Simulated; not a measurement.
# KNO2Mn2Ge2Mg2, PBE: a self-consistent calculation at fixed positions

Program: an electronic-structure code (development build), plane waves with its own PAW datasets. The cell is a stack of two films. It was generated, and needn't be a real material.

## Input

Lengths are in Å, energies in eV and positions fractional. Keys for the starting density, mixing and convergence are left out.

```yaml
crystal:
  lattice:
    - [3.744293, 0.000841, 0.000109]
    - [0.196023, 3.731788, 0.000386]
    - [0.000427, 0.001491, 14.641388]
  atoms:
    - { symbol: K, position: [0.603773, 0.050044, 0.286778] }
    - { symbol: "N", position: [0.779073, 0.884222, 0.099265] }
    - { symbol: O, position: [0.566978, 0.699777, 0.127267] }
    - { symbol: O, position: [0.952344, 0.092614, 0.126399] }
    - { symbol: Mn, position: [0.79127, 0.932344, 0.893975] }
    - { symbol: Mn, position: [0.299677, 0.440655, 0.893822] }
    - { symbol: Ge, position: [0.300275, 0.935748, 0.485371] }
    - { symbol: Ge, position: [0.806239, 0.434149, 0.758523] }
    - { symbol: Mg, position: [0.313737, 0.934315, 0.708858] }
    - { symbol: Mg, position: [0.800242, 0.433, 0.536964] }
kpoints:
  mp_grid: { grid: [5, 5, 2], shift: [0.5, 0.5, 0.0] }
magnetization:
  spin_polarized: false
scf:
  occupations: { method: fermi_dirac }
  lower_state_search: "off"
hamiltonian:
  pseudopotentials: { kind: paw }
  xc: pbe
basis:
  ecutwfc: 420
```

## Result

- Free energy: -23283.2492 eV per cell, -2328.3249 eV per atom (its zero depends on the PAW datasets)
- Energy extrapolated to zero smearing: -23283.0793 eV per cell
- Valence electrons: 104
- k-points at the start of the run: 26
- Spin: not polarised

Electrons near each atom are the smooth valence density's integral over a sphere (radii in Å: K 1.40, N 1.02, O 0.95, Mn 1.40, Ge 1.40, Mg 1.40). The spheres may overlap, only waves up to 11 Å⁻¹ are summed, and the values aren't ionic charges.

| Atom | Electrons |
|---|---|
| K 1 | 7.85 |
| N 2 | 6.98 |
| O 3 | 6.17 |
| O 4 | 6.28 |
| Mn 5 | 14.17 |
| Mn 6 | 14.17 |
| Ge 7 | 12.82 |
| Ge 8 | 12.99 |
| Mg 9 | 8.90 |
| Mg 10 | 8.89 |

Long-wave Fourier components of the smooth valence density, as its integral over the cell times exp(-iG·r), in electrons:

| h k l | d, Å | Re | Im |
|---|---|---|---|
| 0 0 1 | 14.641 | 8.48 | 22.6 |
| 0 0 2 | 7.321 | 0.96 | 10.0 |
| 0 0 3 | 4.880 | -29.4 | 1.62 |
| 1 0 0 | 3.739 | -4.74 | 10.8 |
| 0 1 0 | 3.732 | 10.9 | 2.98 |
| 0 0 4 | 3.660 | -0.62 | 6.11 |
| 1 0 1 | 3.623 | 5.25 | 15.3 |
| 1 0 -1 | 3.623 | 1.28 | 4.62 |
| 0 1 1 | 3.616 | 0.20 | -12.4 |
| 0 1 -1 | 3.616 | -5.95 | 16.4 |
| 1 0 2 | 3.330 | 7.25 | -12.0 |
| 1 0 -2 | 3.330 | -3.31 | -5.79 |
| 0 1 2 | 3.325 | 6.74 | 2.93 |
| 0 1 -2 | 3.324 | -1.22 | 7.30 |

This state isn't known to be the ground state.
